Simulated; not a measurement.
# PbTiO3, ωPBEh: a self-consistent calculation at fixed positions

Program: an electronic-structure code (development build), plane waves with its own PAW datasets. The cell matches entry 2107523 of the Crystallography Open Database, at 0.990 times its volume per atom.

## Input

Lengths are in Å, energies in eV and positions fractional. Keys for the starting density, mixing and convergence are left out.

```yaml
crystal:
  lattice:
    - [3.89906131, 0.0, 0.0]
    - [0.0, 3.89906131, 0.0]
    - [0.0, 0.0, 4.1109744]
  atoms:
    - { symbol: Pb, position: [0.0, 0.0, 0.0] }
    - { symbol: Ti, position: [0.5, 0.5, 0.5347], spin: 1.0 }
    - { symbol: O, position: [0.5, 0.5, 0.102] }
    - { symbol: O, position: [0.5, 0.0, 0.605] }
    - { symbol: O, position: [0.0, 0.5, 0.605] }
kpoints:
  mp_grid: { grid: [3, 3, 3], shift: [0, 0, 0] }
magnetization:
  spin_polarized: true
scf:
  occupations: { method: methfessel_paxton, width: 0.0306 }
hamiltonian:
  pseudopotentials: { kind: paw }
  xc: wpbeh
basis:
  ecutwfc: 420
```

## Result

The hybrid ran on the mesh above. Its free energy and density were then corrected to a 5×5×5 mesh, by adding the change that a PBE run showed between the two meshes.

- Free energy: -16104.5203 eV per cell, -3220.9041 eV per atom (its zero depends on the PAW datasets)
- Valence electrons: 44
- k-points at the start of the run: 6
- Spin: collinear, with every site's spin moment under 0.01 μB

Electrons near each atom are the smooth valence density's integral over a sphere (radii in Å: Pb 1.40, Ti 1.40, O 0.95). The spheres may overlap, only waves up to 11 Å⁻¹ are summed, and the values aren't ionic charges.

| Atom | Electrons |
|---|---|
| Pb 1 | 11.79 |
| Ti 2 | 11.96 |
| O 3 | 5.74 |
| O 4 | 5.76 |
| O 5 | 5.76 |

Long-wave Fourier components of the smooth valence density, as its integral over the cell times exp(-iG·r), in electrons:

| h k l | d, Å | Re | Im |
|---|---|---|---|
| 0 0 1 | 4.111 | -2.99 | 5.09 |
| 0 1 0 | 3.899 | -4.30 | 0.00 |
| 1 0 0 | 3.899 | -4.30 | 0.00 |
| 0 1 1 | 2.829 | 10.1 | 1.13 |
| 0 1 -1 | 2.829 | 10.1 | -1.13 |
| 1 0 1 | 2.829 | 10.1 | 1.13 |
| 1 0 -1 | 2.829 | 10.1 | -1.13 |
| 1 1 0 | 2.757 | 9.13 | 0.00 |
| 1 -1 0 | 2.757 | 9.13 | 0.00 |
| 1 1 1 | 2.290 | 8.53 | -5.45 |
| 1 1 -1 | 2.290 | 8.53 | 5.45 |
| 1 -1 1 | 2.290 | 8.53 | -5.45 |
| 1 -1 -1 | 2.290 | 8.53 | 5.45 |
| 0 0 2 | 2.055 | 11.4 | -11.3 |

This state isn't known to be the ground state. A hybrid can settle in a wrong state on a partly filled d or f shell, so these values are doubtful.
